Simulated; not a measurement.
# SnY, a composed functional +U: a self-consistent calculation at fixed positions

Program: an electronic-structure code (development build), plane waves with its own PAW datasets. The cell is a known structure type with other elements put in, at an estimated volume. It was generated, and needn't be a real material.

## Input

Lengths are in Å, energies in eV and positions fractional. Keys for the starting density, mixing and convergence are left out.

```yaml
crystal:
  lattice:
    - [3.832032, 0.0, 0.0]
    - [0.0, 3.832032, 0.0]
    - [0.0, 0.0, 3.832032]
  atoms:
    - { symbol: Sn, position: [0.0, 0.0, 0.0] }
    - { symbol: "Y", position: [0.5, 0.5, 0.5] }
kpoints:
  mp_grid: { grid: [5, 5, 5], shift: [0.5, 0.5, 0.5] }
magnetization:
  spin_polarized: false
scf:
  occupations: { method: fermi_dirac, width: 0.0692 }
  lower_state_search: "off"
hamiltonian:
  pseudopotentials: { kind: paw }
  xc: { exchange: { pbe: 0.32, slater: 0.68 }, correlation: lda }
  hubbard:
    projectors: all-electron-ortho-atomic
    sites: [{ species: "Y", l: d, u_eff: 2.79 }]
basis:
  ecutwfc: 420
```

## Result

- Free energy: -9735.4433 eV per cell, -4867.7217 eV per atom (its zero depends on the PAW datasets)
- Energy extrapolated to zero smearing: -9735.4259 eV per cell
- Valence electrons: 25
- k-points at the start of the run: 10
- Spin: not polarised

Electrons near each atom are the smooth valence density's integral over a sphere (radii in Å: Sn 1.40, Y 1.40). The spheres may overlap, only waves up to 11 Å⁻¹ are summed, and the values aren't ionic charges.

| Atom | Electrons |
|---|---|
| Sn 1 | 12.39 |
| Y 2 | 8.74 |

Eigenvalues of the Hubbard occupation matrices (for one spin):

- Y 2 4d: 0.16 0.16 0.21 0.21 0.21

Long-wave Fourier components of the smooth valence density, as its integral over the cell times exp(-iG·r), in electrons:

| h k l | d, Å | Re | Im |
|---|---|---|---|
| 0 0 1 | 3.832 | 3.31 | 0.00 |
| 0 1 0 | 3.832 | 3.31 | 0.00 |
| 1 0 0 | 3.832 | 3.31 | 0.00 |
| 0 1 1 | 2.710 | 12.0 | 0.00 |
| 0 1 -1 | 2.710 | 12.0 | 0.00 |
| 1 0 1 | 2.710 | 12.0 | 0.00 |
| 1 0 -1 | 2.710 | 12.0 | 0.00 |
| 1 1 0 | 2.710 | 12.0 | 0.00 |
| 1 -1 0 | 2.710 | 12.0 | 0.00 |
| 1 1 1 | 2.212 | 2.37 | 0.00 |
| 1 1 -1 | 2.212 | 2.37 | 0.00 |
| 1 -1 1 | 2.212 | 2.37 | 0.00 |
| 1 -1 -1 | 2.212 | 2.37 | 0.00 |
| 0 0 2 | 1.916 | 7.46 | 0.00 |

This state isn't known to be the ground state.
